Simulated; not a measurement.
# B2N2Rh, a composed functional +U: a self-consistent calculation at fixed positions

Program: an electronic-structure code (development build), plane waves with its own PAW datasets. The cell is a crystal's, with a point defect. It was generated, and needn't be a real material.

## Input

Lengths are in Å, energies in eV and positions fractional. Keys for the starting density, mixing and convergence are left out.

```yaml
crystal:
  lattice:
    - [1.466291, 2.459192, 0.069394]
    - [-1.340521, 2.386578, 0.081847]
    - [-0.03235, 0.226824, 7.568643]
  atoms:
    - { symbol: B, position: [0.008034, 0.981605, 0.500484] }
    - { symbol: B, position: [0.363121, 0.311652, 0.998675] }
    - { symbol: "N", position: [0.945097, 0.036, 0.989371] }
    - { symbol: "N", position: [0.347808, 0.320742, 0.505472] }
    - { symbol: Rh, position: [0.64038, 0.709376, 0.240788] }
kpoints:
  mp_grid: { grid: [7, 7, 3], shift: [0.0, 0.5, 0.5] }
magnetization:
  spin_polarized: false
scf:
  occupations: { method: cold, width: 0.105 }
  lower_state_search: "off"
hamiltonian:
  pseudopotentials: { kind: paw }
  xc: { exchange: { rpbe: 0.32, slater: 0.68 }, correlation: pbesol }
  hubbard:
    projectors: atomic
    sites: [{ species: Rh, l: d, u: 3.98, j: 0.83 }]
basis:
  ecutwfc: 420
```

## Result

- Free energy: -7341.9379 eV per cell, -1468.3876 eV per atom (its zero depends on the PAW datasets)
- Energy extrapolated to zero smearing: -7341.9365 eV per cell
- Valence electrons: 33
- k-points at the start of the run: 74
- Spin: not polarised

Electrons near each atom are the smooth valence density's integral over a sphere (radii in Å: B 1.15, N 1.02, Rh 1.40). The spheres may overlap, only waves up to 11 Å⁻¹ are summed, and the values aren't ionic charges.

| Atom | Electrons |
|---|---|
| B 1 | 3.35 |
| B 2 | 3.50 |
| N 3 | 5.05 |
| N 4 | 5.02 |
| Rh 5 | 16.48 |

Eigenvalues of the Hubbard occupation matrices (for one spin):

- Rh 5 4d: 0.84 0.86 0.88 0.92 0.95

Long-wave Fourier components of the smooth valence density, as its integral over the cell times exp(-iG·r), in electrons:

| h k l | d, Å | Re | Im |
|---|---|---|---|
| 0 0 1 | 7.558 | 0.91 | -15.2 |
| 0 0 2 | 3.779 | -1.57 | -1.20 |
| 0 0 3 | 2.519 | -1.62 | 9.92 |
| 1 0 0 | 2.482 | -4.42 | 4.89 |
| 1 1 0 | 2.417 | -3.34 | -3.57 |
| 1 0 1 | 2.374 | 8.99 | 8.47 |
| 0 1 0 | 2.372 | -0.25 | 4.62 |
| 1 1 1 | 2.344 | -4.37 | 3.30 |
| 1 0 -1 | 2.343 | -4.04 | -2.52 |
| 0 1 1 | 2.289 | 10.5 | 3.58 |
| 1 1 -1 | 2.262 | 9.03 | -6.54 |
| 0 1 -1 | 2.238 | -5.31 | -0.70 |
| 1 0 2 | 2.096 | 5.90 | -6.02 |
| 1 1 2 | 2.095 | 5.01 | 9.40 |

This state isn't known to be the ground state.
